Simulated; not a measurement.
# Li2PtNF6, PBE: a self-consistent calculation at fixed positions

Program: an electronic-structure code (development build), plane waves with its own PAW datasets. The cell is a crystal's, with a point defect. It was generated, and needn't be a real material.

## Input

Lengths are in Å, energies in eV and positions fractional. Keys for the starting density, mixing and convergence are left out.

```yaml
crystal:
  lattice:
    - [2.034873, -4.631646, -0.001075]
    - [-0.018437, 2.766758, -4.354088]
    - [6.348816, 0.093946, 0.08851]
  atoms:
    - { symbol: Li, position: [0.015305, 0.042963, 0.008616] }
    - { symbol: Li, position: [0.02287, 0.509811, 0.486773] }
    - { symbol: Pt, position: [0.527061, 0.842292, 0.755444] }
    - { symbol: "N", position: [0.490567, 0.244722, 0.282184] }
    - { symbol: F, position: [0.024454, 0.761473, 0.754158] }
    - { symbol: F, position: [0.489076, 0.145281, 0.79797] }
    - { symbol: F, position: [0.006721, 0.244627, 0.733903] }
    - { symbol: F, position: [0.935752, 0.175864, 0.221925] }
    - { symbol: F, position: [0.52412, 0.797054, 0.223023] }
    - { symbol: F, position: [0.004733, 0.793221, 0.235797] }
kpoints:
  mp_grid: { grid: [5, 4, 3], shift: [0.0, 0.5, 0.0] }
magnetization:
  spin_polarized: false
scf:
  occupations: { method: fermi_dirac }
  lower_state_search: "off"
hamiltonian:
  pseudopotentials: { kind: paw }
  xc: pbe
basis:
  ecutwfc: 420
```

## Result

- Free energy: -18152.8276 eV per cell, -1815.2828 eV per atom (its zero depends on the PAW datasets)
- Energy extrapolated to zero smearing: -18152.6446 eV per cell
- Valence electrons: 71
- k-points at the start of the run: 30
- Spin: not polarised

Electrons near each atom are the smooth valence density's integral over a sphere (radii in Å: Li 1.40, Pt 1.40, N 1.02, F 0.96). The spheres may overlap, only waves up to 11 Å⁻¹ are summed, and the values aren't ionic charges.

| Atom | Electrons |
|---|---|
| Li 1 | 5.30 |
| Li 2 | 2.79 |
| Pt 3 | 17.13 |
| N 4 | 3.89 |
| F 5 | 6.60 |
| F 6 | 6.91 |
| F 7 | 6.62 |
| F 8 | 6.59 |
| F 9 | 6.53 |
| F 10 | 6.53 |

Long-wave Fourier components of the smooth valence density, as its integral over the cell times exp(-iG·r), in electrons:

| h k l | d, Å | Re | Im |
|---|---|---|---|
| 0 0 1 | 5.695 | 4.04 | 10.3 |
| 0 1 0 | 4.371 | 18.5 | 8.67 |
| 1 -1 0 | 4.267 | -7.84 | 10.3 |
| 1 0 1 | 4.240 | 0.83 | -8.28 |
| 1 0 0 | 3.949 | -0.40 | 2.95 |
| 0 1 1 | 3.930 | 2.56 | 5.57 |
| 1 -1 1 | 3.927 | -1.70 | -8.84 |
| 0 1 -1 | 3.137 | 8.07 | -4.14 |
| 1 -1 -1 | 3.062 | 5.74 | 8.75 |
| 1 0 2 | 3.032 | 6.65 | -9.97 |
| 0 0 2 | 2.848 | -38.9 | -0.47 |
| 1 0 -1 | 2.729 | -3.28 | 7.04 |
| 1 -1 2 | 2.707 | 12.2 | -9.41 |
| 0 1 2 | 2.684 | -11.0 | -7.67 |

This state isn't known to be the ground state.
